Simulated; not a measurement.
# Na4Ag2Sb2, a composed functional: a self-consistent calculation at fixed positions

Program: an electronic-structure code (development build), plane waves with its own PAW datasets. The cell is strained, with displaced atoms. It was generated, and needn't be a real material.

## Input

Lengths are in Å, energies in eV and positions fractional. Keys for the starting density, mixing and convergence are left out.

```yaml
crystal:
  lattice:
    - [4.607254, 3.905673, 0.011474]
    - [4.658269, -3.965655, 0.001335]
    - [-0.007959, -0.007406, -5.76562]
  atoms:
    - { symbol: Na, position: [0.679549, 0.948228, 0.77013] }
    - { symbol: Na, position: [0.342428, 0.003574, 0.227913] }
    - { symbol: Na, position: [0.971255, 0.673277, 0.281885] }
    - { symbol: Na, position: [0.035736, 0.334177, 0.73622] }
    - { symbol: Ag, position: [0.49849, 0.504987, 0.998051] }
    - { symbol: Ag, position: [0.484578, 0.510425, 0.488506] }
    - { symbol: Sb, position: [0.211268, 0.799648, 0.790552] }
    - { symbol: Sb, position: [0.798222, 0.240371, 0.272523] }
kpoints:
  mp_grid: { grid: [3, 3, 3], shift: [0.5, 0.0, 0.5] }
magnetization:
  spin_polarized: false
scf:
  occupations: { method: fermi_dirac, width: 0.053 }
  lower_state_search: "off"
hamiltonian:
  pseudopotentials: { kind: paw }
  xc: { exchange: { rpbe: 0.53, rpw86: 0.47 }, correlation: vwn5 }
basis:
  ecutwfc: 420
```

## Result

- Free energy: -34501.7734 eV per cell, -4312.7217 eV per atom (its zero depends on the PAW datasets)
- Energy extrapolated to zero smearing: -34501.7734 eV per cell
- Valence electrons: 104
- k-points at the start of the run: 14
- Spin: not polarised

Electrons near each atom are the smooth valence density's integral over a sphere (radii in Å: Na 1.40, Ag 1.40, Sb 1.40). The spheres may overlap, only waves up to 11 Å⁻¹ are summed, and the values aren't ionic charges.

| Atom | Electrons |
|---|---|
| Na 1 | 8.23 |
| Na 2 | 8.25 |
| Na 3 | 8.26 |
| Na 4 | 8.24 |
| Ag 5 | 18.16 |
| Ag 6 | 18.13 |
| Sb 7 | 13.28 |
| Sb 8 | 13.26 |

Long-wave Fourier components of the smooth valence density, as the integral over the cell of the density times exp(-iG·r), in electrons:

| h k l | d, Å | Re | Im |
|---|---|---|---|
| 0 1 0 | 6.037 | -21.3 | 3.62 |
| 1 0 0 | 5.960 | -18.9 | -1.82 |
| 0 0 1 | 5.766 | 1.31 | -1.15 |
| 1 1 0 | 4.633 | 35.5 | -3.86 |
| 0 1 1 | 4.170 | -7.49 | 6.18 |
| 0 1 -1 | 4.169 | 14.8 | 0.44 |
| 1 0 -1 | 4.152 | -14.2 | -4.22 |
| 1 0 1 | 4.136 | 8.26 | -1.94 |
| 1 -1 0 | 3.935 | 0.82 | 2.19 |
| 1 1 -1 | 3.616 | 3.25 | 0.84 |
| 1 1 1 | 3.606 | -0.61 | -3.68 |
| 1 -1 -1 | 3.254 | 16.3 | -5.54 |
| 1 -1 1 | 3.247 | -17.5 | 0.38 |
| 0 2 0 | 3.019 | 14.1 | 5.76 |

This state isn't known to be the ground state.
